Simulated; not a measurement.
# Ca7S8, r2SCAN: a self-consistent calculation at fixed positions

Program: an electronic-structure code (development build), plane waves with its own PAW datasets. The cell is a crystal's, with a point defect. It was generated, and needn't be a real material.

## Input

Lengths are in Å, energies in eV and positions fractional. Keys for the starting density, mixing and convergence are left out.

```yaml
crystal:
  lattice:
    - [0.0, 5.749337, 5.749337]
    - [5.749337, 0.0, 5.749337]
    - [5.749337, 5.749337, 0.0]
  atoms:
    - { symbol: Ca, position: [0.0, 0.0, 0.5] }
    - { symbol: Ca, position: [0.0, 0.5, 0.0] }
    - { symbol: Ca, position: [0.0, 0.5, 0.5] }
    - { symbol: Ca, position: [0.5, 0.0, 0.0] }
    - { symbol: Ca, position: [0.5, 0.0, 0.5] }
    - { symbol: Ca, position: [0.5, 0.5, 0.0] }
    - { symbol: Ca, position: [0.5, 0.5, 0.5] }
    - { symbol: S, position: [0.25, 0.25, 0.25] }
    - { symbol: S, position: [0.252355812, 0.252355812, 0.747644188], spin: 0.3333 }
    - { symbol: S, position: [0.252355812, 0.747644188, 0.252355812], spin: 0.3333 }
    - { symbol: S, position: [0.252355812, 0.747644188, 0.747644188], spin: 0.3333 }
    - { symbol: S, position: [0.747644188, 0.252355812, 0.252355812], spin: 0.3333 }
    - { symbol: S, position: [0.747644188, 0.252355812, 0.747644188], spin: 0.3333 }
    - { symbol: S, position: [0.747644188, 0.747644188, 0.252355812], spin: 0.3333 }
    - { symbol: S, position: [0.75, 0.75, 0.75] }
kpoints:
  mp_grid: { grid: [3, 3, 3], shift: [0.0, 0.0, 0.0] }
magnetization:
  spin_polarized: true
scf:
  occupations: { method: fermi_dirac, width: 0.0508 }
hamiltonian:
  pseudopotentials: { kind: paw }
  xc: r2scan
basis:
  ecutwfc: 500
```

## Result

- Free energy: -20029.3780 eV per cell, -1335.2919 eV per atom (its zero depends on the PAW datasets)
- Energy extrapolated to zero smearing: -20029.3493 eV per cell
- Valence electrons: 118
- k-points at the start of the run: 4
- Spin: collinear
- Total spin moment of the cell: about 1.6 μB

Electrons near each atom are the smooth valence density's integral over a sphere (radii in Å: Ca 1.40, S 1.32). The spheres may overlap, only waves up to 11 Å⁻¹ are summed, and the values aren't ionic charges. The spin moments are the program's own, from other spheres that don't overlap.

| Atom | Electrons | Spin moment, μB |
|---|---|---|
| Ca 1 | 8.40 | 0.00 |
| Ca 2 | 8.40 | 0.00 |
| Ca 3 | 8.40 | 0.00 |
| Ca 4 | 8.40 | 0.00 |
| Ca 5 | 8.40 | 0.00 |
| Ca 6 | 8.40 | 0.00 |
| Ca 7 | 8.45 | 0.02 |
| S 8 | 5.40 | 0.01 |
| S 9 | 5.29 | 0.22 |
| S 10 | 5.29 | 0.22 |
| S 11 | 5.29 | 0.22 |
| S 12 | 5.29 | 0.22 |
| S 13 | 5.29 | 0.22 |
| S 14 | 5.29 | 0.22 |
| S 15 | 5.40 | 0.01 |

Long-wave Fourier components of the smooth valence density, as its integral over the cell times exp(-iG·r), in electrons:

| h k l | d, Å | Re | Im |
|---|---|---|---|
| 0 0 1 | 6.639 | -8.90 | 0.00 |
| 0 1 0 | 6.639 | -8.90 | 0.00 |
| 1 0 0 | 6.639 | -8.90 | 0.00 |
| 1 1 1 | 6.639 | -8.90 | 0.00 |
| 0 1 1 | 5.749 | -8.02 | 0.00 |
| 1 0 1 | 5.749 | -8.02 | 0.00 |
| 1 1 0 | 5.749 | -8.02 | 0.00 |
| 1 2 1 | 4.065 | -6.74 | 0.00 |
| 2 1 1 | 4.065 | -6.74 | 0.00 |
| 0 1 -1 | 4.065 | -6.74 | 0.00 |
| 1 0 -1 | 4.065 | -6.74 | 0.00 |
| 1 1 2 | 4.065 | -6.74 | 0.00 |
| 1 -1 0 | 4.065 | -6.74 | 0.00 |
| 0 1 2 | 3.467 | -6.06 | 0.00 |

This state isn't known to be the ground state.
